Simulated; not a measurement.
# AlTiCu2, r2SCAN: a self-consistent calculation at fixed positions

Program: an electronic-structure code (development build), plane waves with its own PAW datasets. The cell is strained, with displaced atoms. It was generated, and needn't be a real material.

## Input

Lengths are in Å, energies in eV and positions fractional. Keys for the starting density, mixing and convergence are left out.

```yaml
crystal:
  lattice:
    - [0.052191, 3.180377, 3.152827]
    - [3.174653, 0.068825, 3.136193]
    - [3.12576, 3.11485, 0.117718]
  atoms:
    - { symbol: Al, position: [0.993214, 0.012636, 0.975677] }
    - { symbol: Ti, position: [0.49223, 0.500237, 0.511389] }
    - { symbol: Cu, position: [0.25196, 0.236764, 0.256817] }
    - { symbol: Cu, position: [0.750787, 0.751865, 0.759769] }
kpoints:
  mp_grid: { grid: [5, 5, 5], shift: [0.5, 0.5, 0.5] }
magnetization:
  spin_polarized: false
scf:
  occupations: { method: fermi_dirac }
  lower_state_search: "off"
hamiltonian:
  pseudopotentials: { kind: paw }
  xc: r2scan
basis:
  ecutwfc: 500
```

## Result

- Free energy: -16308.2547 eV per cell, -4077.0637 eV per atom (its zero depends on the PAW datasets)
- Energy extrapolated to zero smearing: -16308.2295 eV per cell
- Valence electrons: 53
- k-points at the start of the run: 63
- Spin: not polarised

Electrons near each atom are the smooth valence density's integral over a sphere (radii in Å: Al 1.40, Ti 1.40, Cu 1.40). The spheres may overlap, only waves up to 11 Å⁻¹ are summed, and the values aren't ionic charges.

| Atom | Electrons |
|---|---|
| Al 1 | 2.08 |
| Ti 2 | 10.74 |
| Cu 3 | 18.70 |
| Cu 4 | 18.68 |

Long-wave Fourier components of the smooth valence density, as the integral over the cell of the density times exp(-iG·r), in electrons:

| h k l | d, Å | Re | Im |
|---|---|---|---|
| 1 1 1 | 3.680 | -9.06 | 0.38 |
| 1 0 0 | 3.599 | -7.41 | -0.36 |
| 0 1 0 | 3.573 | -5.80 | -0.01 |
| 0 0 1 | 3.498 | -6.92 | 0.72 |
| 0 1 1 | 3.123 | -21.6 | -0.02 |
| 1 0 1 | 3.111 | -21.6 | 1.76 |
| 1 1 0 | 3.082 | -21.6 | -0.47 |
| 2 1 1 | 2.239 | 30.0 | -0.71 |
| 1 2 1 | 2.230 | 29.8 | 0.12 |
| 1 -1 0 | 2.204 | 29.6 | -0.82 |
| 1 1 2 | 2.204 | 29.5 | -2.41 |
| 1 0 -1 | 2.159 | 29.1 | 1.68 |
| 0 1 -1 | 2.144 | 28.8 | 2.48 |
| 1 2 2 | 1.905 | -2.28 | 0.32 |

This state isn't known to be the ground state.
